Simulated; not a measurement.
# V2Cl2O2, a composed functional: a self-consistent calculation at fixed positions

Program: an electronic-structure code (development build), plane waves with its own PAW datasets. The cell is strained, with displaced atoms. It was generated, and needn't be a real material.

## Input

Lengths are in Å, energies in eV and positions fractional. Keys for the starting density, mixing and convergence are left out.

```yaml
crystal:
  lattice:
    - [3.74086, 0.010916, -0.025321]
    - [0.00953, 3.262715, -0.01058]
    - [-0.052987, -0.025361, 7.836318]
  atoms:
    - { symbol: V, position: [0.015173, 0.502502, 0.134585], spin: 2.0 }
    - { symbol: V, position: [0.483257, 0.011027, 0.902905], spin: 2.0 }
    - { symbol: Cl, position: [0.01756, 0.007256, 0.348803] }
    - { symbol: Cl, position: [0.44678, 0.479157, 0.676527] }
    - { symbol: O, position: [0.016504, 0.982059, 0.956403] }
    - { symbol: O, position: [0.526961, 0.493908, 0.042425] }
kpoints:
  mp_grid: { grid: [5, 6, 3], shift: [0, 0, 0] }
magnetization:
  spin_polarized: true
scf:
  occupations: { method: fermi_dirac, width: 0.0239 }
hamiltonian:
  pseudopotentials: { kind: paw }
  xc: { exchange: pbe, correlation: pbe, exx: { coeff: 0.052 } }
basis:
  ecutwfc: 420
```

## Result

- Free energy: -9124.2603 eV per cell, -1520.7100 eV per atom (its zero depends on the PAW datasets)
- Energy extrapolated to zero smearing: -9124.2602 eV per cell
- Valence electrons: 52
- k-points at the start of the run: 46
- Spin: collinear
- Total spin moment of the cell: about 4.0 μB

Electrons near each atom are the smooth valence density's integral over a sphere (radii in Å: V 1.40, Cl 1.28, O 0.95). The spheres may overlap, only waves up to 11 Å⁻¹ are summed, and the values aren't ionic charges. The spin moments are the program's own, from other spheres that don't overlap.

| Atom | Electrons | Spin moment, μB |
|---|---|---|
| V 1 | 12.50 | 1.64 |
| V 2 | 13.02 | 1.27 |
| Cl 3 | 6.29 | 0.00 |
| Cl 4 | 6.26 | 0.01 |
| O 5 | 5.79 | -0.01 |
| O 6 | 5.81 | -0.01 |

Long-wave Fourier components of the smooth valence density, as its integral over the cell times exp(-iG·r), in electrons:

| h k l | d, Å | Re | Im |
|---|---|---|---|
| 0 0 1 | 7.836 | 22.2 | -1.50 |
| 0 0 2 | 3.918 | 6.50 | 0.19 |
| 1 0 0 | 3.741 | 0.32 | -3.54 |
| 1 0 -1 | 3.393 | -3.06 | 15.8 |
| 1 0 1 | 3.358 | -0.84 | -16.1 |
| 0 1 0 | 3.263 | -0.05 | -0.82 |
| 0 1 -1 | 3.019 | 0.18 | -6.97 |
| 0 1 1 | 3.005 | 1.27 | 7.44 |
| 1 0 -2 | 2.724 | -3.06 | 6.37 |
| 1 0 2 | 2.687 | -2.66 | -4.79 |
| 0 0 3 | 2.612 | 3.01 | 1.69 |
| 0 1 -2 | 2.515 | 3.86 | -22.1 |
| 0 1 2 | 2.499 | 4.07 | 22.6 |
| 1 1 0 | 2.466 | -1.79 | 0.77 |

This state isn't known to be the ground state.
